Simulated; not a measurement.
# Cs2I2, r2SCAN with spin-orbit coupling: a self-consistent calculation at fixed positions

Program: an electronic-structure code (development build), plane waves with its own PAW datasets. The cell is strained, with displaced atoms. It was generated, and needn't be a real material.

## Input

Lengths are in Å, energies in eV and positions fractional. Keys for the starting density, mixing and convergence are left out.

```yaml
crystal:
  lattice:
    - [9.00398, 0.011318, 0.01047]
    - [0.005659, 4.505907, 0.015224]
    - [0.005235, 0.015224, 4.496037]
  atoms:
    - { symbol: Cs, position: [0.018566, 0.989908, 0.064236] }
    - { symbol: Cs, position: [0.491001, 0.981412, 0.015532] }
    - { symbol: I, position: [0.261633, 0.483781, 0.533689] }
    - { symbol: I, position: [0.738435, 0.466066, 0.498816] }
kpoints:
  mp_grid: { grid: [2, 4, 4], shift: [0.5, 0.0, 0.0] }
magnetization:
  noncollinear: true
  spin_orbit: true
scf:
  occupations: { method: fermi_dirac }
hamiltonian:
  pseudopotentials: { kind: paw_fr }
  xc: r2scan
basis:
  ecutwfc: 500
```

## Result

- Free energy: -26385.1700 eV per cell, -6596.2925 eV per atom (its zero depends on the PAW datasets)
- Energy extrapolated to zero smearing: -26385.1700 eV per cell
- Valence electrons: 52
- k-points at the start of the run: 16
- Spin: spinor wavefunctions, with every site's spin moment under 0.01 μB

Electrons near each atom are the smooth valence density's integral over a sphere (radii in Å: Cs 1.40, I 1.40). The spheres may overlap, only waves up to 11 Å⁻¹ are summed, and the values aren't ionic charges.

| Atom | Electrons |
|---|---|
| Cs 1 | 6.68 |
| Cs 2 | 6.69 |
| I 3 | 15.16 |
| I 4 | 15.14 |

Long-wave Fourier components of the smooth valence density, as its integral over the cell times exp(-iG·r), in electrons:

| h k l | d, Å | Re | Im |
|---|---|---|---|
| 1 0 0 | 9.004 | -2.39 | -1.30 |
| 0 1 0 | 4.506 | -15.8 | -3.24 |
| 2 0 0 | 4.502 | -16.1 | -0.61 |
| 0 0 1 | 4.496 | -16.3 | 0.12 |
| 1 1 0 | 4.034 | 3.23 | -0.57 |
| 1 0 1 | 4.026 | 3.90 | -2.61 |
| 1 -1 0 | 4.025 | 0.33 | -0.63 |
| 1 0 -1 | 4.019 | -1.08 | 0.50 |
| 0 1 1 | 3.193 | 27.6 | 0.11 |
| 2 1 0 | 3.189 | 27.2 | 3.47 |
| 2 0 1 | 3.185 | 26.6 | -4.05 |
| 2 -1 0 | 3.181 | 27.5 | -4.33 |
| 2 0 -1 | 3.178 | 27.7 | 3.42 |
| 0 1 -1 | 3.172 | 26.7 | 7.65 |

This state isn't known to be the ground state.
